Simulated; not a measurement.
# Rb2I6Pt, a composed functional: a self-consistent calculation at fixed positions

Program: an electronic-structure code (development build), plane waves with its own PAW datasets. The cell is strained, with displaced atoms. It was generated, and needn't be a real material.

## Input

Lengths are in Å, energies in eV and positions fractional. Keys for the starting density, mixing and convergence are left out.

```yaml
crystal:
  lattice:
    - [0.021956, 5.673351, 5.664802]
    - [5.675144, -0.001891, 5.688649]
    - [5.663217, 5.685272, 0.010036]
  atoms:
    - { symbol: Rb, position: [0.234052, 0.274744, 0.243914] }
    - { symbol: Rb, position: [0.759012, 0.72333, 0.78161] }
    - { symbol: I, position: [0.253589, 0.23508, 0.756869] }
    - { symbol: I, position: [0.772771, 0.750751, 0.220317] }
    - { symbol: I, position: [0.7376, 0.256253, 0.250368] }
    - { symbol: I, position: [0.224201, 0.757641, 0.745237] }
    - { symbol: I, position: [0.248364, 0.766738, 0.248659] }
    - { symbol: I, position: [0.772687, 0.275708, 0.749494] }
    - { symbol: Pt, position: [0.006241, 0.982699, 0.004342] }
kpoints:
  mp_grid: { grid: [3, 3, 3], shift: [0.0, 0.5, 0.0] }
magnetization:
  spin_polarized: false
scf:
  occupations: { method: gaussian, width: 0.2283 }
  lower_state_search: "off"
hamiltonian:
  pseudopotentials: { kind: paw }
  xc: { exchange: { rpbe: 0.86, rpw86: 0.14 }, correlation: vwn5 }
basis:
  ecutwfc: 420
```

## Result

- Free energy: -64824.2473 eV per cell, -7202.6941 eV per atom (its zero depends on the PAW datasets)
- Energy extrapolated to zero smearing: -64824.2364 eV per cell
- Valence electrons: 138
- k-points at the start of the run: 14
- Spin: not polarised

Electrons near each atom are the smooth valence density's integral over a sphere (radii in Å: Rb 1.40, I 1.40, Pt 1.40). The spheres may overlap, only waves up to 11 Å⁻¹ are summed, and the values aren't ionic charges.

| Atom | Electrons |
|---|---|
| Rb 1 | 7.45 |
| Rb 2 | 7.45 |
| I 3 | 15.11 |
| I 4 | 15.16 |
| I 5 | 15.10 |
| I 6 | 15.11 |
| I 7 | 15.12 |
| I 8 | 15.11 |
| Pt 9 | 16.81 |

Long-wave Fourier components of the smooth valence density, as the integral over the cell of the density times exp(-iG·r), in electrons:

| h k l | d, Å | Re | Im |
|---|---|---|---|
| 0 1 0 | 6.562 | 14.3 | 1.83 |
| 1 1 1 | 6.559 | 16.8 | -0.12 |
| 0 0 1 | 6.543 | 20.7 | -0.32 |
| 1 0 0 | 6.525 | 22.5 | -0.73 |
| 1 0 1 | 5.680 | 30.5 | 5.02 |
| 1 1 0 | 5.672 | 29.8 | -1.70 |
| 0 1 1 | 5.658 | 29.9 | 2.81 |
| 0 1 -1 | 4.018 | -0.78 | 5.48 |
| 1 2 1 | 4.018 | -2.35 | -9.50 |
| 1 1 2 | 4.012 | -0.49 | 3.36 |
| 2 1 1 | 4.009 | -0.14 | 12.4 |
| 1 -1 0 | 4.005 | -0.94 | -10.7 |
| 1 0 -1 | 3.994 | -0.09 | 0.34 |
| 1 2 0 | 3.427 | 7.14 | 3.09 |

This state isn't known to be the ground state.
